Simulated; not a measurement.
# LaSi, PBEsol with spin-orbit coupling: a self-consistent calculation at fixed positions

Program: an electronic-structure code (development build), plane waves with its own PAW datasets. The cell is a known structure type with other elements put in, then strained and with its atoms displaced. It was generated, and needn't be a real material.

## Input

Lengths are in Å, energies in eV and positions fractional. Keys for the starting density, mixing and convergence are left out.

```yaml
crystal:
  lattice:
    - [0.051275, 2.914248, 2.969798]
    - [3.071867, -0.084857, 3.105931]
    - [3.050899, 3.029412, -0.063889]
  atoms:
    - { symbol: La, position: [0.977663, 0.945786, 0.077915] }
    - { symbol: Si, position: [0.530575, 0.438852, 0.508724] }
kpoints:
  mp_grid: { grid: [5, 5, 5], shift: [0.0, 0.0, 0.0] }
magnetization:
  noncollinear: true
  spin_orbit: true
scf:
  occupations: { method: fermi_dirac }
hamiltonian:
  pseudopotentials: { kind: paw_fr }
  xc: pbesol
basis:
  ecutwfc: 420
```

## Result

- Free energy: -6788.6352 eV per cell, -3394.3176 eV per atom (its zero depends on the PAW datasets)
- Energy extrapolated to zero smearing: -6788.6002 eV per cell
- Valence electrons: 15
- k-points at the start of the run: 63
- Spin: spinor wavefunctions, with every site's spin moment under 0.01 μB

Electrons near each atom are the smooth valence density's integral over a sphere (radii in Å: La 1.40, Si 1.40). The spheres may overlap, only waves up to 11 Å⁻¹ are summed, and the values aren't ionic charges.

| Atom | Electrons |
|---|---|
| La 1 | 8.25 |
| Si 2 | 3.20 |

Long-wave Fourier components of the smooth valence density, as its integral over the cell times exp(-iG·r), in electrons:

| h k l | d, Å | Re | Im |
|---|---|---|---|
| 0 1 0 | 3.601 | 3.38 | 1.12 |
| 0 0 1 | 3.569 | 2.92 | -2.38 |
| 1 1 1 | 3.470 | 3.45 | -0.27 |
| 1 0 0 | 3.393 | 3.33 | 0.99 |
| 1 1 0 | 3.064 | 4.75 | 2.08 |
| 0 1 1 | 3.035 | 5.01 | -0.18 |
| 1 0 1 | 3.009 | 4.77 | -1.60 |
| 0 1 -1 | 2.221 | 1.53 | 1.58 |
| 1 2 1 | 2.183 | 1.95 | 0.71 |
| 1 1 2 | 2.149 | 1.74 | -0.86 |
| 1 0 -1 | 2.131 | 1.57 | 1.03 |
| 1 -1 0 | 2.125 | 1.83 | -0.41 |
| 2 1 1 | 2.080 | 1.73 | 0.21 |
| 1 2 0 | 1.889 | 0.86 | 0.89 |

This state isn't known to be the ground state.
